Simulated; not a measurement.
# BaGe2Li2B2, a composed functional: a self-consistent calculation at fixed positions

Program: an electronic-structure code (development build), plane waves with its own PAW datasets. The cell is a known structure type with other elements put in, then strained and with its atoms displaced. It was generated, and needn't be a real material.

## Input

Lengths are in Å, energies in eV and positions fractional. Keys for the starting density, mixing and convergence are left out.

```yaml
crystal:
  lattice:
    - [4.33418, 0.08011, -0.016927]
    - [-2.097713, 3.70982, -0.123211]
    - [-0.078265, -2.787479, 8.296034]
  atoms:
    - { symbol: Ba, position: [0.930549, 0.92931, 0.009599] }
    - { symbol: Ge, position: [0.879834, 0.677245, 0.580893] }
    - { symbol: Ge, position: [0.077866, 0.252584, 0.389676] }
    - { symbol: Li, position: [0.570387, 0.957228, 0.292543] }
    - { symbol: Li, position: [0.437712, 0.118476, 0.697359] }
    - { symbol: B, position: [0.764146, 0.505069, 0.252069] }
    - { symbol: B, position: [0.276014, 0.526616, 0.724422] }
kpoints:
  mp_grid: { grid: [3, 3, 1], shift: [0, 0, 0] }
magnetization:
  spin_polarized: false
scf:
  occupations: { method: fermi_dirac }
hamiltonian:
  pseudopotentials: { kind: paw }
  xc:
    exchange: hjs_pbesol
    correlation: pbesol
    exx: { coeff: 0.288, omega: 0.18 }
basis:
  ecutwfc: 420
```

## Result

The hybrid ran on the mesh above. Its free energy and density were then corrected to a 5×5×3 mesh, by adding the change that a PBEsol run showed between the two meshes.

- Free energy: -15140.8368 eV per cell, -2162.9767 eV per atom (its zero depends on the PAW datasets)
- Valence electrons: 50
- k-points at the start of the run: 5
- Spin: not polarised

Electrons near each atom are the smooth valence density's integral over a sphere (radii in Å: Ba 1.40, Ge 1.40, Li 1.40, B 1.15). The spheres may overlap, only waves up to 11 Å⁻¹ are summed, and the values aren't ionic charges.

| Atom | Electrons |
|---|---|
| Ba 1 | 7.40 |
| Ge 2 | 12.80 |
| Ge 3 | 12.89 |
| Li 4 | 3.43 |
| Li 5 | 3.12 |
| B 6 | 2.26 |
| B 7 | 2.24 |

Long-wave Fourier components of the smooth valence density, as its integral over the cell times exp(-iG·r), in electrons:

| h k l | d, Å | Re | Im |
|---|---|---|---|
| 0 0 1 | 8.193 | -15.3 | -2.61 |
| 0 0 2 | 4.096 | 5.54 | -0.02 |
| 1 0 0 | 3.742 | 17.8 | 4.46 |
| 0 1 -1 | 3.737 | 17.8 | 5.05 |
| 1 0 -1 | 3.682 | -7.19 | 2.67 |
| 1 -1 0 | 3.634 | 10.2 | -1.26 |
| 1 -1 1 | 3.564 | 9.31 | 0.52 |
| 0 1 0 | 3.511 | -0.62 | 0.26 |
| 0 1 -2 | 3.300 | -15.5 | 1.26 |
| 1 0 1 | 3.180 | -10.3 | -3.23 |
| 1 -1 -1 | 3.124 | -12.0 | 2.41 |
| 1 0 -2 | 3.072 | 2.30 | 1.70 |
| 1 -1 2 | 2.994 | -10.2 | -1.70 |
| 0 1 1 | 2.882 | -2.92 | -1.00 |

This state isn't known to be the ground state.
